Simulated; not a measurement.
# Mg2Os2Sr, r2SCAN +U: a self-consistent calculation at fixed positions

Program: an electronic-structure code (development build), plane waves with its own PAW datasets. The cell is a known structure type with other elements put in, then strained and with its atoms displaced. It was generated, and needn't be a real material.

## Input

Lengths are in Å, energies in eV and positions fractional. Keys for the starting density, mixing and convergence are left out.

```yaml
crystal:
  lattice:
    - [2.149032, 3.715951, -0.001154]
    - [-2.151891, 3.717601, 0.003344]
    - [-0.007637, 0.002147, 7.291304]
  atoms:
    - { symbol: Mg, position: [0.359702, 0.32805, 0.627952] }
    - { symbol: Mg, position: [0.672071, 0.646475, 0.389142] }
    - { symbol: Os, position: [0.311958, 0.372414, 0.252088] }
    - { symbol: Os, position: [0.63086, 0.713817, 0.722173] }
    - { symbol: Sr, position: [0.04398, 0.956933, 0.020875] }
kpoints:
  mp_grid: { grid: [5, 5, 3], shift: [0.0, 0.5, 0.0] }
magnetization:
  spin_polarized: false
scf:
  occupations: { method: fermi_dirac, width: 0.014 }
  lower_state_search: "off"
hamiltonian:
  pseudopotentials: { kind: paw }
  xc: r2scan
  hubbard:
    projectors: all-electron-ortho-atomic
    sites: [{ species: Os, l: d, u: 2.02, j: 0.6 }]
basis:
  ecutwfc: 500
```

## Result

- Free energy: -30193.5429 eV per cell, -6038.7086 eV per atom (its zero depends on the PAW datasets)
- Energy extrapolated to zero smearing: -30193.5401 eV per cell
- Valence electrons: 62
- k-points at the start of the run: 38
- Spin: not polarised

Electrons near each atom are the smooth valence density's integral over a sphere (radii in Å: Mg 1.40, Os 1.40, Sr 1.40). The spheres may overlap, only waves up to 11 Å⁻¹ are summed, and the values aren't ionic charges.

| Atom | Electrons |
|---|---|
| Mg 1 | 9.34 |
| Mg 2 | 9.35 |
| Os 3 | 14.84 |
| Os 4 | 14.87 |
| Sr 5 | 8.16 |

Eigenvalues of the Hubbard occupation matrices (for one spin):

- Os 3 5d: 0.63 0.74 0.85 0.87 0.91
- Os 4 5d: 0.64 0.77 0.81 0.88 0.91

Long-wave Fourier components of the smooth valence density, as its integral over the cell times exp(-iG·r), in electrons:

| h k l | d, Å | Re | Im |
|---|---|---|---|
| 0 0 1 | 7.291 | -7.86 | -0.61 |
| 0 1 0 | 3.724 | -13.0 | 3.75 |
| 1 0 0 | 3.721 | -14.8 | -2.86 |
| 1 1 0 | 3.717 | -11.0 | 1.06 |
| 0 0 2 | 3.646 | -14.5 | -5.08 |
| 0 1 1 | 3.319 | 3.06 | 4.28 |
| 1 0 -1 | 3.317 | 20.7 | 1.16 |
| 0 1 -1 | 3.314 | 19.5 | -4.84 |
| 1 0 1 | 3.313 | 3.71 | -8.41 |
| 1 1 1 | 3.312 | 18.7 | -0.51 |
| 1 1 -1 | 3.311 | 2.34 | 3.98 |
| 0 1 2 | 2.608 | 2.10 | -0.68 |
| 1 0 -2 | 2.606 | 20.1 | 0.15 |
| 1 1 2 | 2.603 | 20.1 | -2.18 |

This state isn't known to be the ground state.
